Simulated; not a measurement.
# Ca2Si4O10, a composed functional: a self-consistent calculation at fixed positions

Program: an electronic-structure code (development build), plane waves with its own PAW datasets. The cell matches entry 9001874 of the Crystallography Open Database, at 0.985 times its volume per atom.

## Input

Lengths are in Å, energies in eV and positions fractional. Keys for the starting density, mixing and convergence are left out.

```yaml
crystal:
  lattice:
    - [-6.510748, 0.0, 0.0]
    - [-1.241689, -4.175218, 2.900572]
    - [-1.241689, 4.175218, 2.900572]
  atoms:
    - { symbol: Ca, position: [0.75, 0.82941, 0.67059] }
    - { symbol: Ca, position: [0.25, 0.17059, 0.32941] }
    - { symbol: Si, position: [0.5, 0.5, 0.0] }
    - { symbol: Si, position: [0.0, 0.5, 0.0] }
    - { symbol: Si, position: [0.25, 0.81343, 0.68657] }
    - { symbol: Si, position: [0.75, 0.18657, 0.31343] }
    - { symbol: O, position: [0.25, 0.441, 0.059] }
    - { symbol: O, position: [0.75, 0.559, 0.941] }
    - { symbol: O, position: [0.0858, 0.1299, 0.7655] }
    - { symbol: O, position: [0.4142, 0.7345, 0.3701] }
    - { symbol: O, position: [0.9142, 0.8701, 0.2345] }
    - { symbol: O, position: [0.5858, 0.2655, 0.6299] }
    - { symbol: O, position: [0.6042, 0.2031, 0.1031] }
    - { symbol: O, position: [0.8958, 0.3969, 0.2969] }
    - { symbol: O, position: [0.3958, 0.7969, 0.8969] }
    - { symbol: O, position: [0.1042, 0.6031, 0.7031] }
kpoints:
  mp_grid: { grid: [3, 4, 4], shift: [0.0, 0.0, 0.0] }
magnetization:
  spin_polarized: false
scf:
  occupations: { method: fermi_dirac }
  lower_state_search: "off"
hamiltonian:
  pseudopotentials: { kind: paw }
  xc: { exchange: { rpbe: 0.37, b88: 0.63 }, correlation: lda }
basis:
  ecutwfc: 420
```

## Result

- Free energy: -12084.0832 eV per cell, -755.2552 eV per atom (its zero depends on the PAW datasets)
- Energy extrapolated to zero smearing: -12084.0832 eV per cell
- Valence electrons: 96
- k-points at the start of the run: 17
- Spin: not polarised

Electrons near each atom are the smooth valence density's integral over a sphere (radii in Å: Ca 1.40, Si 1.40, O 0.95). The spheres may overlap, only waves up to 11 Å⁻¹ are summed, and the values aren't ionic charges.

| Atom | Electrons |
|---|---|
| Ca 1 | 8.68 |
| Ca 2 | 8.68 |
| Si 3 | 6.27 |
| Si 4 | 6.27 |
| Si 5 | 7.41 |
| Si 6 | 7.41 |
| O 7 | 6.03 |
| O 8 | 6.03 |
| O 9 | 5.97 |
| O 10 | 5.97 |
| O 11 | 5.97 |
| O 12 | 5.97 |
| O 13 | 6.01 |
| O 14 | 6.01 |
| O 15 | 6.01 |
| O 16 | 6.01 |

Long-wave Fourier components of the smooth valence density, as its integral over the cell times exp(-iG·r), in electrons:

| h k l | d, Å | Re | Im |
|---|---|---|---|
| 0 0 1 | 4.764 | 4.72 | 0.00 |
| 0 1 0 | 4.764 | -4.72 | 0.00 |
| 1 0 1 | 4.504 | -3.53 | 0.00 |
| 1 1 0 | 4.504 | -3.53 | 0.00 |
| 0 1 -1 | 4.175 | 1.93 | 0.00 |
| 1 1 -1 | 3.424 | 1.40 | 0.00 |
| 1 -1 1 | 3.424 | -1.40 | 0.00 |
| 1 0 -1 | 3.251 | -0.26 | 0.00 |
| 1 -1 0 | 3.251 | -0.26 | 0.00 |
| 2 0 1 | 3.010 | 15.0 | 0.00 |
| 2 1 0 | 3.010 | -15.0 | 0.00 |
| 2 0 0 | 2.993 | -7.46 | 0.00 |
| 0 1 1 | 2.901 | -15.4 | 0.00 |
| 2 1 1 | 2.674 | 17.7 | 0.00 |

This state isn't known to be the ground state.
